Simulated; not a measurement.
# Ag5SeCoO2, r2SCAN: a self-consistent calculation at fixed positions

Program: an electronic-structure code (development build), plane waves with its own PAW datasets. The cell is a known structure type with other elements put in, then strained and with its atoms displaced. It was generated, and needn't be a real material.

## Input

Lengths are in Å, energies in eV and positions fractional. Keys for the starting density, mixing and convergence are left out.

```yaml
crystal:
  lattice:
    - [4.593968, 0.025302, -0.011827]
    - [0.025302, 4.632237, -0.002511]
    - [-0.020721, -0.004399, 7.895824]
  atoms:
    - { symbol: Ag, position: [0.964344, 0.968583, 0.501724] }
    - { symbol: Se, position: [0.505677, 0.51157, 0.497004] }
    - { symbol: Ag, position: [0.964354, 0.521373, 0.256993] }
    - { symbol: Ag, position: [0.466563, 0.014279, 0.223444] }
    - { symbol: Ag, position: [0.015557, 0.547938, 0.72624] }
    - { symbol: Ag, position: [0.501227, 0.008095, 0.716835] }
    - { symbol: Co, position: [0.958956, 0.049149, 0.021962] }
    - { symbol: O, position: [0.051094, 0.988171, 0.198586] }
    - { symbol: O, position: [0.968186, 0.932548, 0.822607] }
kpoints:
  mp_grid: { grid: [4, 4, 3], shift: [0.0, 0.5, 0.0] }
magnetization:
  spin_polarized: false
scf:
  occupations: { method: fermi_dirac, width: 0.1389 }
  lower_state_search: "off"
hamiltonian:
  pseudopotentials: { kind: paw }
  xc: r2scan
total_charge: 1
basis:
  ecutwfc: 500
```

## Result

- Free energy: -49769.5587 eV per cell, -5529.9510 eV per atom (its zero depends on the PAW datasets)
- Energy extrapolated to zero smearing: -49769.4272 eV per cell
- Valence electrons: 139
- k-points at the start of the run: 24
- Spin: not polarised

Electrons near each atom are the smooth valence density's integral over a sphere (radii in Å: Ag 1.40, Se 1.40, Co 1.39, O 0.95). The spheres may overlap, only waves up to 11 Å⁻¹ are summed, and the values aren't ionic charges.

| Atom | Electrons |
|---|---|
| Ag 1 | 17.95 |
| Se 2 | 14.80 |
| Ag 3 | 17.89 |
| Ag 4 | 18.10 |
| Ag 5 | 18.10 |
| Ag 6 | 17.88 |
| Co 7 | 18.73 |
| O 8 | 6.01 |
| O 9 | 5.75 |

Long-wave Fourier components of the smooth valence density, as its integral over the cell times exp(-iG·r), in electrons:

| h k l | d, Å | Re | Im |
|---|---|---|---|
| 0 0 1 | 7.896 | -16.6 | -2.88 |
| 0 1 0 | 4.632 | 26.9 | 6.73 |
| 1 0 0 | 4.594 | 26.1 | 5.96 |
| 0 1 -1 | 3.997 | 22.2 | -6.47 |
| 0 1 1 | 3.993 | 12.0 | -9.29 |
| 1 0 -1 | 3.980 | 13.4 | 0.89 |
| 1 0 1 | 3.962 | 12.8 | -2.31 |
| 0 0 2 | 3.948 | -22.4 | -16.7 |
| 1 1 0 | 3.280 | -7.57 | 8.39 |
| 1 -1 0 | 3.244 | -7.18 | -6.95 |
| 1 1 -1 | 3.034 | 7.50 | -3.48 |
| 1 1 1 | 3.024 | -16.0 | -6.49 |
| 0 1 -2 | 3.006 | 9.69 | 4.87 |
| 1 -1 -1 | 3.004 | -1.99 | 7.38 |

This state isn't known to be the ground state.
